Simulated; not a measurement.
# CsGe, r2SCAN: a self-consistent calculation at fixed positions

Program: an electronic-structure code (development build), plane waves with its own PAW datasets. The cell is a known structure type with other elements put in, at an estimated volume. It was generated, and needn't be a real material.

## Input

Lengths are in Å, energies in eV and positions fractional. Keys for the starting density, mixing and convergence are left out.

```yaml
crystal:
  lattice:
    - [0.0, 3.523703, 3.523703]
    - [3.523703, 0.0, 3.523703]
    - [3.523703, 3.523703, 0.0]
  atoms:
    - { symbol: Cs, position: [0.0, 0.0, 0.0] }
    - { symbol: Ge, position: [0.25, 0.25, 0.25] }
kpoints:
  mp_grid: { grid: [5, 5, 5], shift: [0.0, 0.0, 0.0] }
magnetization:
  spin_polarized: false
scf:
  occupations: { method: fermi_dirac }
  lower_state_search: "off"
hamiltonian:
  pseudopotentials: { kind: paw }
  xc: r2scan
basis:
  ecutwfc: 500
```

## Result

- Free energy: -9985.7119 eV per cell, -4992.8559 eV per atom (its zero depends on the PAW datasets)
- Energy extrapolated to zero smearing: -9985.6329 eV per cell
- Valence electrons: 23
- k-points at the start of the run: 10
- Spin: not polarised

Electrons near each atom are the smooth valence density's integral over a sphere (radii in Å: Cs 1.40, Ge 1.40). The spheres may overlap, only waves up to 11 Å⁻¹ are summed, and the values aren't ionic charges.

| Atom | Electrons |
|---|---|
| Cs 1 | 6.78 |
| Ge 2 | 12.69 |

Long-wave Fourier components of the smooth valence density, as its integral over the cell times exp(-iG·r), in electrons:

| h k l | d, Å | Re | Im |
|---|---|---|---|
| 0 1 0 | 4.069 | 4.69 | -11.2 |
| 1 0 0 | 4.069 | 4.69 | -11.2 |
| 0 0 1 | 4.069 | 4.69 | -11.2 |
| 1 1 1 | 4.069 | 4.69 | 11.2 |
| 1 1 0 | 3.524 | -6.53 | 0.00 |
| 0 1 1 | 3.524 | -6.53 | 0.00 |
| 1 0 1 | 3.524 | -6.53 | 0.00 |
| 1 -1 0 | 2.492 | 10.4 | 0.00 |
| 0 1 -1 | 2.492 | 10.4 | 0.00 |
| 1 0 -1 | 2.492 | 10.4 | 0.00 |
| 1 2 1 | 2.492 | 10.4 | 0.00 |
| 2 1 1 | 2.492 | 10.4 | 0.00 |
| 1 1 2 | 2.492 | 10.4 | 0.00 |
| 0 2 1 | 2.125 | 0.91 | 7.64 |

This state isn't known to be the ground state.
